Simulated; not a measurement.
# Fe2O6La2, r2SCAN: a self-consistent calculation at fixed positions

Program: an electronic-structure code (development build), plane waves with its own PAW datasets. The cell is a known structure type with other elements put in, at an estimated volume. It was generated, and needn't be a real material.

## Input

Lengths are in Å, energies in eV and positions fractional. Keys for the starting density, mixing and convergence are left out.

```yaml
crystal:
  lattice:
    - [3.98390493, 0.0, 0.0]
    - [0.0, 3.98390493, 0.0]
    - [0.0, 0.0, 7.96780985]
  atoms:
    - { symbol: Fe, position: [0.0, 0.0, 0.0], spin: 5.0 }
    - { symbol: Fe, position: [0.0, 0.0, 0.5], spin: -5.0 }
    - { symbol: O, position: [0.5, 0.0, 0.0] }
    - { symbol: O, position: [0.5, 0.0, 0.5] }
    - { symbol: O, position: [0.0, 0.5, 0.0] }
    - { symbol: O, position: [0.0, 0.5, 0.5] }
    - { symbol: O, position: [0.0, 0.0, 0.25] }
    - { symbol: O, position: [0.0, 0.0, 0.75] }
    - { symbol: La, position: [0.5, 0.5, 0.25] }
    - { symbol: La, position: [0.5, 0.5, 0.75] }
kpoints:
  mp_grid: { grid: [5, 5, 3], shift: [0.5, 0.5, 0.5] }
magnetization:
  spin_polarized: true
scf:
  occupations: { method: gaussian, width: 0.0195 }
hamiltonian:
  pseudopotentials: { kind: paw }
  xc: r2scan
basis:
  ecutwfc: 500
```

## Result

- Free energy: -24923.6297 eV per cell, -2492.3630 eV per atom (its zero depends on the PAW datasets)
- Energy extrapolated to zero smearing: -24923.6290 eV per cell
- Valence electrons: 90
- k-points at the start of the run: 12
- Spin: collinear
- Total spin moment of the cell: about 0.0 μB

Electrons near each atom are the smooth valence density's integral over a sphere (radii in Å: Fe 1.40, O 0.95, La 1.40). The spheres may overlap, only waves up to 11 Å⁻¹ are summed, and the values aren't ionic charges. The spin moments are the program's own, from other spheres that don't overlap.

| Atom | Electrons | Spin moment, μB |
|---|---|---|
| Fe 1 | 16.04 | 3.85 |
| Fe 2 | 16.04 | -3.85 |
| O 3 | 5.72 | 0.20 |
| O 4 | 5.72 | -0.20 |
| O 5 | 5.72 | 0.20 |
| O 6 | 5.72 | -0.20 |
| O 7 | 5.72 | 0.00 |
| O 8 | 5.72 | 0.00 |
| La 9 | 7.99 | 0.00 |
| La 10 | 7.99 | 0.00 |

Long-wave Fourier components of the smooth valence density, as the integral over the cell of the density times exp(-iG·r), in electrons:

| h k l | d, Å | Re | Im |
|---|---|---|---|
| 0 1 0 | 3.984 | 24.3 | 0.00 |
| 1 0 0 | 3.984 | 24.3 | 0.00 |
| 0 0 2 | 3.984 | 24.3 | 0.00 |
| 1 1 0 | 2.817 | 19.9 | 0.00 |
| 1 -1 0 | 2.817 | 19.9 | 0.00 |
| 0 1 2 | 2.817 | 19.9 | 0.00 |
| 0 1 -2 | 2.817 | 19.9 | 0.00 |
| 1 0 2 | 2.817 | 19.9 | 0.00 |
| 1 0 -2 | 2.817 | 19.9 | 0.00 |
| 1 1 2 | 2.300 | -7.45 | 0.00 |
| 1 1 -2 | 2.300 | -7.45 | 0.00 |
| 1 -1 2 | 2.300 | -7.45 | 0.00 |
| 1 -1 -2 | 2.300 | -7.45 | 0.00 |
| 0 2 0 | 1.992 | 37.5 | 0.00 |

This state isn't known to be the ground state.
